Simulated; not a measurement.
# F12Ti4Ni3, PBE: a self-consistent calculation at fixed positions

Program: an electronic-structure code (development build), plane waves with its own PAW datasets. The cell is a crystal's, with a point defect. It was generated, and needn't be a real material.

## Input

Lengths are in Å, energies in eV and positions fractional. Keys for the starting density, mixing and convergence are left out.

```yaml
crystal:
  lattice:
    - [-0.805182, -6.371689, -4.333101]
    - [-0.003311, 2.982604, -4.34763]
    - [5.719727, -0.012287, -0.004059]
  atoms:
    - { symbol: F, position: [0.428173, 0.349189, 0.111958] }
    - { symbol: F, position: [0.914835, 0.8637, 0.58789] }
    - { symbol: F, position: [0.279231, 0.79979, 0.956863] }
    - { symbol: F, position: [0.7668, 0.297893, 0.433717] }
    - { symbol: F, position: [0.123696, 0.352095, 0.786342] }
    - { symbol: F, position: [0.627803, 0.81802, 0.306082] }
    - { symbol: F, position: [0.063628, 0.12854, 0.396946] }
    - { symbol: F, position: [0.579351, 0.634485, 0.917906] }
    - { symbol: F, position: [0.212242, 0.699839, 0.561396] }
    - { symbol: F, position: [0.735736, 0.20003, 0.045265] }
    - { symbol: F, position: [0.372999, 0.169947, 0.691432] }
    - { symbol: F, position: [0.874042, 0.669069, 0.210298] }
    - { symbol: Ti, position: [0.352767, 0.497309, 0.805358] }
    - { symbol: Ti, position: [0.861617, 0.99838, 0.306282] }
    - { symbol: Ti, position: [0.149449, 0.006066, 0.713331] }
    - { symbol: Ti, position: [0.63317, 0.518139, 0.220424] }
    - { symbol: Ni, position: [0.161601, 0.500585, 0.183555] }
    - { symbol: Ni, position: [0.358047, 0.034433, 0.312646] }
    - { symbol: Ni, position: [0.847683, 0.528636, 0.777447] }
kpoints:
  mp_grid: { grid: [3, 4, 3], shift: [0.5, 0.0, 0.5] }
magnetization:
  spin_polarized: false
scf:
  occupations: { method: cold, width: 0.1566 }
  lower_state_search: "off"
hamiltonian:
  pseudopotentials: { kind: paw }
  xc: pbe
basis:
  ecutwfc: 420
```

## Result

- Free energy: -37217.4633 eV per cell, -1958.8139 eV per atom (its zero depends on the PAW datasets)
- Energy extrapolated to zero smearing: -37217.4941 eV per cell
- Valence electrons: 186
- k-points at the start of the run: 19
- Spin: not polarised

Electrons near each atom are the smooth valence density's integral over a sphere (radii in Å: F 0.96, Ti 1.40, Ni 1.38). The spheres may overlap, only waves up to 11 Å⁻¹ are summed, and the values aren't ionic charges.

| Atom | Electrons |
|---|---|
| F 1 | 6.82 |
| F 2 | 6.84 |
| F 3 | 6.78 |
| F 4 | 6.79 |
| F 5 | 6.81 |
| F 6 | 6.88 |
| F 7 | 6.85 |
| F 8 | 6.81 |
| F 9 | 6.78 |
| F 10 | 6.73 |
| F 11 | 6.80 |
| F 12 | 6.80 |
| Ti 13 | 12.12 |
| Ti 14 | 12.88 |
| Ti 15 | 11.93 |
| Ti 16 | 12.84 |
| Ni 17 | 17.16 |
| Ni 18 | 17.16 |
| Ni 19 | 17.08 |

Long-wave Fourier components of the smooth valence density, as its integral over the cell times exp(-iG·r), in electrons:

| h k l | d, Å | Re | Im |
|---|---|---|---|
| 1 0 0 | 7.707 | 8.40 | -13.6 |
| 0 0 1 | 5.690 | 1.71 | -15.9 |
| 0 1 0 | 5.272 | -16.8 | 0.57 |
| 1 0 -1 | 4.818 | -24.9 | -12.2 |
| 1 0 1 | 4.370 | -4.28 | 10.9 |
| 1 -1 0 | 4.360 | 7.12 | -14.4 |
| 1 1 0 | 4.343 | -5.97 | -6.93 |
| 0 1 -1 | 3.871 | -30.6 | 16.1 |
| 0 1 1 | 3.864 | -35.2 | -12.3 |
| 2 0 0 | 3.854 | -31.3 | 15.6 |
| 1 -1 -1 | 3.559 | -15.1 | 5.22 |
| 1 1 -1 | 3.554 | -11.1 | -0.04 |
| 1 -1 1 | 3.371 | 8.17 | 12.3 |
| 1 1 1 | 3.359 | 11.4 | 10.3 |

This state isn't known to be the ground state.
